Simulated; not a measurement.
# Ga4As4, r2SCAN: a self-consistent calculation at fixed positions

Program: an electronic-structure code (development build), plane waves with its own PAW datasets. The cell is strained, with displaced atoms. It was generated, and needn't be a real material.

## Input

Lengths are in Å, energies in eV and positions fractional. Keys for the starting density, mixing and convergence are left out.

```yaml
crystal:
  lattice:
    - [-0.008515, 0.132528, 5.473026]
    - [5.719183, -0.126374, -0.008515]
    - [2.72896, 5.472562, 2.864784]
  atoms:
    - { symbol: Ga, position: [0.010497, 0.011232, 0.999626] }
    - { symbol: Ga, position: [0.497335, 0.484866, 0.001952] }
    - { symbol: Ga, position: [0.751784, 0.237407, 0.507355] }
    - { symbol: Ga, position: [0.249212, 0.757621, 0.496568] }
    - { symbol: As, position: [0.130748, 0.119472, 0.245015] }
    - { symbol: As, position: [0.63518, 0.620635, 0.248204] }
    - { symbol: As, position: [0.879965, 0.379337, 0.737552] }
    - { symbol: As, position: [0.363063, 0.849711, 0.773222] }
kpoints:
  mp_grid: { grid: [4, 4, 4], shift: [0.5, 0.0, 0.0] }
magnetization:
  spin_polarized: false
scf:
  occupations: { method: fermi_dirac }
  lower_state_search: "off"
hamiltonian:
  pseudopotentials: { kind: paw }
  xc: r2scan
basis:
  ecutwfc: 500
```

## Result

- Free energy: -34622.4085 eV per cell, -4327.8011 eV per atom (its zero depends on the PAW datasets)
- Energy extrapolated to zero smearing: -34622.4084 eV per cell
- Valence electrons: 112
- k-points at the start of the run: 32
- Spin: not polarised

Electrons near each atom are the smooth valence density's integral over a sphere (radii in Å: Ga 1.40, As 1.40). The spheres may overlap, only waves up to 11 Å⁻¹ are summed, and the values aren't ionic charges.

| Atom | Electrons |
|---|---|
| Ga 1 | 12.32 |
| Ga 2 | 12.33 |
| Ga 3 | 12.25 |
| Ga 4 | 12.25 |
| As 5 | 14.43 |
| As 6 | 14.27 |
| As 7 | 14.36 |
| As 8 | 14.34 |

Long-wave Fourier components of the smooth valence density, as its integral over the cell times exp(-iG·r), in electrons:

| h k l | d, Å | Re | Im |
|---|---|---|---|
| 0 0 1 | 5.461 | 1.45 | -0.01 |
| 0 1 0 | 5.160 | -0.31 | -0.16 |
| 1 0 1 | 4.987 | -1.60 | -2.22 |
| 0 1 1 | 4.972 | -0.04 | -1.53 |
| 1 0 0 | 4.798 | 1.37 | -1.58 |
| 1 -1 0 | 3.954 | -0.01 | -1.24 |
| 1 1 1 | 3.948 | -0.18 | 0.85 |
| 1 -1 1 | 3.308 | 35.1 | -44.1 |
| 1 1 2 | 3.205 | 36.6 | 41.5 |
| 1 1 0 | 3.194 | 38.8 | -41.8 |
| 0 1 -1 | 3.135 | 1.01 | 1.45 |
| 1 -1 -1 | 3.106 | 39.3 | 40.5 |
| 1 0 2 | 3.100 | 3.21 | -3.60 |
| 0 1 2 | 3.010 | -2.26 | 0.28 |

This state isn't known to be the ground state.
